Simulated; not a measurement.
# Pd4Si4Th2, PBE: a self-consistent calculation at fixed positions

Program: an electronic-structure code (development build), plane waves with its own PAW datasets. The cell is strained, with displaced atoms. It was generated, and needn't be a real material.

## Input

Lengths are in Å, energies in eV and positions fractional. Keys for the starting density, mixing and convergence are left out.

```yaml
crystal:
  lattice:
    - [-2.272945, 6.281659, 5.281613]
    - [4.34784, -0.014792, -0.064862]
    - [2.243361, 1.840475, -4.973223]
  atoms:
    - { symbol: Pd, position: [0.336425, 0.256884, 0.807736] }
    - { symbol: Pd, position: [0.890664, 0.195177, 0.394862] }
    - { symbol: Pd, position: [0.167356, 0.844067, 0.593297] }
    - { symbol: Pd, position: [0.622427, 0.718345, 0.087709] }
    - { symbol: Si, position: [0.175782, 0.406212, 0.408121] }
    - { symbol: Si, position: [0.731014, 0.314266, 0.957265] }
    - { symbol: Si, position: [0.330404, 0.575653, 0.043118] }
    - { symbol: Si, position: [0.790532, 0.682476, 0.537634] }
    - { symbol: Th, position: [0.007019, 0.026078, 0.008118] }
    - { symbol: Th, position: [0.467193, 0.981377, 0.468871] }
kpoints:
  mp_grid: { grid: [3, 5, 4], shift: [0.5, 0.0, 0.5] }
magnetization:
  spin_polarized: false
scf:
  occupations: { method: fermi_dirac }
  lower_state_search: "off"
hamiltonian:
  pseudopotentials: { kind: paw }
  xc: pbe
basis:
  ecutwfc: 420
```

## Result

- Free energy: -56906.4530 eV per cell, -5690.6453 eV per atom (its zero depends on the PAW datasets)
- Energy extrapolated to zero smearing: -56906.3726 eV per cell
- Valence electrons: 112
- k-points at the start of the run: 30
- Spin: not polarised

Electrons near each atom are the smooth valence density's integral over a sphere (radii in Å: Pd 1.40, Si 1.40, Th 1.40). The spheres may overlap, only waves up to 11 Å⁻¹ are summed, and the values aren't ionic charges.

| Atom | Electrons |
|---|---|
| Pd 1 | 17.88 |
| Pd 2 | 17.86 |
| Pd 3 | 17.91 |
| Pd 4 | 17.61 |
| Si 5 | 4.45 |
| Si 6 | 3.70 |
| Si 7 | 3.89 |
| Si 8 | 3.86 |
| Th 9 | 8.60 |
| Th 10 | 8.59 |

Long-wave Fourier components of the smooth valence density, as its integral over the cell times exp(-iG·r), in electrons:

| h k l | d, Å | Re | Im |
|---|---|---|---|
| 1 0 0 | 7.715 | 1.09 | -8.46 |
| 1 0 -1 | 5.006 | -43.2 | 12.7 |
| 0 0 1 | 4.975 | -5.88 | 2.63 |
| 1 -1 -1 | 4.031 | 4.25 | 0.75 |
| 0 1 0 | 3.944 | 16.0 | -2.31 |
| 2 0 0 | 3.857 | -4.79 | 2.47 |
| 0 1 1 | 3.748 | -7.19 | 5.82 |
| 1 -1 0 | 3.728 | 12.6 | 3.57 |
| 2 0 -1 | 3.701 | 5.88 | 3.48 |
| 1 0 1 | 3.663 | 8.99 | 4.08 |
| 2 -1 -1 | 3.420 | -7.48 | -3.54 |
| 1 1 0 | 3.329 | 6.14 | -12.6 |
| 2 -1 0 | 2.972 | -32.3 | 2.28 |
| 1 1 1 | 2.956 | -29.5 | -4.95 |

This state isn't known to be the ground state.
